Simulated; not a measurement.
# Sr2F2Bi2S4, PBEsol with spin-orbit coupling: a self-consistent calculation at fixed positions

Program: an electronic-structure code (development build), plane waves with its own PAW datasets. The cell is strained, with displaced atoms. It was generated, and needn't be a real material.

## Input

Lengths are in Å, energies in eV and positions fractional. Keys for the starting density, mixing and convergence are left out.

```yaml
crystal:
  lattice:
    - [3.984696, 0.031446, -0.005576]
    - [0.031446, 4.069165, 0.018772]
    - [-0.018884, 0.063573, 13.943167]
  atoms:
    - { symbol: Sr, position: [0.219445, 0.228845, 0.117366] }
    - { symbol: Sr, position: [0.731651, 0.75542, 0.879096] }
    - { symbol: F, position: [0.746762, 0.256239, 0.999337] }
    - { symbol: F, position: [0.270183, 0.745385, 0.999012] }
    - { symbol: Bi, position: [0.294898, 0.254199, 0.617579] }
    - { symbol: Bi, position: [0.74555, 0.780128, 0.382883] }
    - { symbol: S, position: [0.24102, 0.271595, 0.385879] }
    - { symbol: S, position: [0.754169, 0.774631, 0.632967] }
    - { symbol: S, position: [0.26547, 0.275875, 0.80941] }
    - { symbol: S, position: [0.724439, 0.750922, 0.179162] }
kpoints:
  mp_grid: { grid: [5, 5, 2], shift: [0.0, 0.0, 0.0] }
magnetization:
  noncollinear: true
  spin_orbit: true
scf:
  occupations: { method: fermi_dirac }
hamiltonian:
  pseudopotentials: { kind: paw_fr }
  xc: pbesol
basis:
  ecutwfc: 420
```

## Result

- Free energy: -36702.7365 eV per cell, -3670.2736 eV per atom (its zero depends on the PAW datasets)
- Energy extrapolated to zero smearing: -36702.7104 eV per cell
- Valence electrons: 88
- k-points at the start of the run: 26
- Spin: spinor wavefunctions, with every site's spin moment under 0.01 μB

Electrons near each atom are the smooth valence density's integral over a sphere (radii in Å: Sr 1.40, F 0.96, Bi 1.40, S 1.32). The spheres may overlap, only waves up to 11 Å⁻¹ are summed, and the values aren't ionic charges.

| Atom | Electrons |
|---|---|
| Sr 1 | 8.04 |
| Sr 2 | 8.03 |
| F 3 | 6.67 |
| F 4 | 6.67 |
| Bi 5 | 12.71 |
| Bi 6 | 12.67 |
| S 7 | 5.21 |
| S 8 | 5.21 |
| S 9 | 5.25 |
| S 10 | 5.20 |

Long-wave Fourier components of the smooth valence density, as the integral over the cell of the density times exp(-iG·r), in electrons:

| h k l | d, Å | Re | Im |
|---|---|---|---|
| 0 0 1 | 13.943 | 2.96 | 0.92 |
| 0 0 2 | 6.971 | 10.3 | -0.39 |
| 0 0 3 | 4.648 | 15.0 | -2.06 |
| 0 1 0 | 4.069 | 1.72 | -0.09 |
| 1 0 0 | 3.984 | -4.19 | 0.47 |
| 0 1 1 | 3.916 | 5.62 | -1.03 |
| 0 1 -1 | 3.896 | -7.75 | 2.28 |
| 1 0 -1 | 3.834 | -5.44 | 2.99 |
| 1 0 1 | 3.828 | 7.52 | -2.51 |
| 0 1 2 | 3.528 | -17.5 | -0.62 |
| 0 1 -2 | 3.500 | 17.7 | -0.73 |
| 0 0 4 | 3.486 | -23.1 | 1.31 |
| 1 0 -2 | 3.463 | 16.6 | -1.37 |
| 1 0 2 | 3.455 | -17.5 | 0.34 |

This state isn't known to be the ground state.
